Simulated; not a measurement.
# Ba2Fe2P2F2, r2SCAN: a self-consistent calculation at fixed positions

Program: an electronic-structure code (development build), plane waves with its own PAW datasets. The cell is a known structure type with other elements put in, at an estimated volume. It was generated, and needn't be a real material.

## Input

Lengths are in Å, energies in eV and positions fractional. Keys for the starting density, mixing and convergence are left out.

```yaml
crystal:
  lattice:
    - [4.14807604, 0.0, 0.0]
    - [0.0, 4.14807604, 0.0]
    - [0.0, 0.0, 9.4330627]
  atoms:
    - { symbol: Ba, position: [0.25, 0.25, 0.33343] }
    - { symbol: Ba, position: [0.75, 0.75, 0.66657] }
    - { symbol: Fe, position: [0.25, 0.75, 0.0] }
    - { symbol: Fe, position: [0.75, 0.25, 0.0] }
    - { symbol: P, position: [0.75, 0.75, 0.1444] }
    - { symbol: P, position: [0.25, 0.25, 0.8556] }
    - { symbol: F, position: [0.25, 0.75, 0.5] }
    - { symbol: F, position: [0.75, 0.25, 0.5] }
kpoints:
  mp_grid: { grid: [4, 4, 2], shift: [0.5, 0.5, 0.0] }
magnetization:
  spin_polarized: false
scf:
  occupations: { method: fermi_dirac }
  lower_state_search: "off"
hamiltonian:
  pseudopotentials: { kind: paw }
  xc: r2scan
basis:
  ecutwfc: 500
```

## Result

- Free energy: -24046.4558 eV per cell, -3005.8070 eV per atom (its zero depends on the PAW datasets)
- Energy extrapolated to zero smearing: -24046.3700 eV per cell
- Valence electrons: 76
- k-points at the start of the run: 6
- Spin: not polarised

Electrons near each atom are the smooth valence density's integral over a sphere (radii in Å: Ba 1.40, Fe 1.40, P 1.39, F 0.96). The spheres may overlap, only waves up to 11 Å⁻¹ are summed, and the values aren't ionic charges.

| Atom | Electrons |
|---|---|
| Ba 1 | 7.37 |
| Ba 2 | 7.37 |
| Fe 3 | 15.49 |
| Fe 4 | 15.49 |
| P 5 | 4.51 |
| P 6 | 4.51 |
| F 7 | 6.75 |
| F 8 | 6.75 |

Long-wave Fourier components of the smooth valence density, as its integral over the cell times exp(-iG·r), in electrons:

| h k l | d, Å | Re | Im |
|---|---|---|---|
| 0 0 1 | 9.433 | 13.9 | 0.00 |
| 0 0 2 | 4.716 | 32.7 | 0.00 |
| 0 1 1 | 3.797 | -4.23 | 0.00 |
| 0 1 -1 | 3.797 | 4.23 | 0.00 |
| 1 0 1 | 3.797 | -4.23 | 0.00 |
| 1 0 -1 | 3.797 | 4.23 | 0.00 |
| 0 0 3 | 3.144 | 15.8 | 0.00 |
| 0 1 2 | 3.115 | 10.1 | 0.00 |
| 0 1 -2 | 3.115 | -10.1 | 0.00 |
| 1 0 2 | 3.115 | 10.1 | 0.00 |
| 1 0 -2 | 3.115 | -10.1 | 0.00 |
| 1 1 0 | 2.933 | 23.5 | 0.00 |
| 1 -1 0 | 2.933 | -23.5 | 0.00 |
| 1 1 1 | 2.801 | 12.5 | 0.00 |

This state isn't known to be the ground state.
